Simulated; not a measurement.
# LuFe2O4, PBE +U: a self-consistent calculation at fixed positions

Program: an electronic-structure code (development build), plane waves with its own PAW datasets. The cell is strained, with displaced atoms. It was generated, and needn't be a real material.

## Input

Lengths are in Å, energies in eV and positions fractional. Keys for the starting density, mixing and convergence are left out.

```yaml
crystal:
  lattice:
    - [3.441376, 0.066842, 0.03519]
    - [-1.662801, 3.054361, 0.00335]
    - [0.047596, -1.999284, 8.663905]
  atoms:
    - { symbol: Lu, position: [0.032771, 0.007702, 0.993138] }
    - { symbol: Fe, position: [0.267454, 0.425303, 0.643311] }
    - { symbol: Fe, position: [0.845802, 0.56157, 0.340444] }
    - { symbol: O, position: [0.098713, 0.247536, 0.389426] }
    - { symbol: O, position: [0.854583, 0.761352, 0.643346] }
    - { symbol: O, position: [0.28255, 0.571211, 0.868298] }
    - { symbol: O, position: [0.722637, 0.416548, 0.118234] }
kpoints:
  mp_grid: { grid: [6, 6, 2], shift: [0.0, 0.5, 0.0] }
magnetization:
  spin_polarized: true
scf:
  occupations: { method: fermi_dirac }
hamiltonian:
  pseudopotentials: { kind: paw }
  xc: pbe
  hubbard:
    projectors: all-electron-ortho-atomic
    sites:
      - { species: Fe, l: d, u_eff: 4.37 }
      - { species: O, l: p, u_eff: 1.22 }
basis:
  ecutwfc: 420
```

## Result

- Free energy: -25961.0812 eV per cell, -3708.7259 eV per atom (its zero depends on the PAW datasets)
- Energy extrapolated to zero smearing: -25961.0590 eV per cell
- Valence electrons: 81
- k-points at the start of the run: 36
- Spin: collinear
- Total spin moment of the cell: about 0.8 μB

Electrons near each atom are the smooth valence density's integral over a sphere (radii in Å: Lu 1.40, Fe 1.40, O 0.95). The spheres may overlap, only waves up to 11 Å⁻¹ are summed, and the values aren't ionic charges. The spin moments are the program's own, from other spheres that don't overlap.

| Atom | Electrons | Spin moment, μB |
|---|---|---|
| Lu 1 | 22.97 | 0.00 |
| Fe 2 | 15.60 | 3.69 |
| Fe 3 | 15.78 | -3.16 |
| O 4 | 5.74 | -0.04 |
| O 5 | 5.72 | 0.28 |
| O 6 | 5.76 | 0.12 |
| O 7 | 5.75 | -0.03 |

Long-wave Fourier components of the smooth valence density, as its integral over the cell times exp(-iG·r), in electrons:

| h k l | d, Å | Re | Im |
|---|---|---|---|
| 0 0 1 | 8.676 | 6.14 | 1.23 |
| 0 0 2 | 4.338 | 11.5 | 1.12 |
| 0 1 -1 | 3.060 | 25.2 | -1.34 |
| 1 0 0 | 3.042 | 27.0 | -4.30 |
| 0 1 0 | 3.011 | -11.0 | -1.93 |
| 1 0 -1 | 2.957 | -10.0 | 4.34 |
| 1 -1 0 | 2.934 | 24.2 | -3.10 |
| 0 0 3 | 2.892 | 37.4 | 2.52 |
| 1 -1 1 | 2.890 | -10.1 | 5.01 |
| 1 0 1 | 2.790 | 25.7 | -7.19 |
| 0 1 -2 | 2.774 | 26.6 | -4.69 |
| 1 -1 -1 | 2.681 | 24.8 | -12.2 |
| 0 1 1 | 2.670 | 19.9 | 1.81 |
| 1 0 -2 | 2.607 | 17.0 | -13.4 |

This state isn't known to be the ground state.
